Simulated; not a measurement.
# Bi2Pr6, r2SCAN: a self-consistent calculation at fixed positions

Program: an electronic-structure code (development build), plane waves with its own PAW datasets. The cell is a known structure type with other elements put in, then strained and with its atoms displaced. It was generated, and needn't be a real material.

## Input

Lengths are in Å, energies in eV and positions fractional. Keys for the starting density, mixing and convergence are left out.

```yaml
crystal:
  lattice:
    - [5.849698, -0.004398, 0.028647]
    - [-2.928658, 4.938256, -0.02804]
    - [0.050799, -0.028087, 10.210926]
  atoms:
    - { symbol: Bi, position: [0.39957, 0.699281, 0.227797] }
    - { symbol: Bi, position: [0.650952, 0.346596, 0.756996] }
    - { symbol: Pr, position: [0.077918, 0.969151, 0.260907] }
    - { symbol: Pr, position: [0.03859, 0.076377, 0.745144] }
    - { symbol: Pr, position: [0.313866, 0.586765, 0.574601] }
    - { symbol: Pr, position: [0.642146, 0.399257, 0.056167] }
    - { symbol: Pr, position: [0.313354, 0.705432, 0.891367] }
    - { symbol: Pr, position: [0.637104, 0.314378, 0.37317] }
kpoints:
  mp_grid: { grid: [4, 4, 2], shift: [0.5, 0.5, 0.5] }
magnetization:
  spin_polarized: false
scf:
  occupations: { method: fermi_dirac, width: 0.0741 }
  lower_state_search: standard
hamiltonian:
  pseudopotentials: { kind: paw }
  xc: r2scan
basis:
  ecutwfc: 500
```

## Result

- Free energy: -66506.7253 eV per cell, -8313.3407 eV per atom (its zero depends on the PAW datasets)
- Energy extrapolated to zero smearing: -66506.1734 eV per cell
- Valence electrons: 108
- k-points at the start of the run: 16
- Spin: not polarised

Electrons near each atom are the smooth valence density's integral over a sphere (radii in Å: Bi 1.40, Pr 1.40). The spheres may overlap, only waves up to 11 Å⁻¹ are summed, and the values aren't ionic charges.

| Atom | Electrons |
|---|---|
| Bi 1 | 12.98 |
| Bi 2 | 12.98 |
| Pr 3 | 10.48 |
| Pr 4 | 10.46 |
| Pr 5 | 10.44 |
| Pr 6 | 10.47 |
| Pr 7 | 10.45 |
| Pr 8 | 10.49 |

Long-wave Fourier components of the smooth valence density, as its integral over the cell times exp(-iG·r), in electrons:

| h k l | d, Å | Re | Im |
|---|---|---|---|
| 0 0 1 | 10.210 | 2.86 | 0.40 |
| 0 0 2 | 5.105 | -27.4 | 3.38 |
| 1 -1 0 | 5.036 | -3.36 | -6.30 |
| 1 0 0 | 5.029 | -18.1 | -7.01 |
| 0 1 0 | 4.936 | -14.4 | -1.32 |
| 1 -1 1 | 4.537 | -4.91 | -5.64 |
| 1 0 1 | 4.522 | -4.96 | 8.05 |
| 1 0 -1 | 4.501 | -1.18 | -3.00 |
| 1 -1 -1 | 4.496 | 0.00 | -3.86 |
| 0 1 -1 | 4.454 | -11.5 | 7.95 |
| 0 1 1 | 4.434 | 9.48 | 0.56 |
| 1 -1 2 | 3.606 | -0.25 | -4.09 |
| 1 0 2 | 3.593 | -7.53 | 1.51 |
| 1 0 -2 | 3.573 | -2.58 | 1.76 |

This state isn't known to be the ground state.
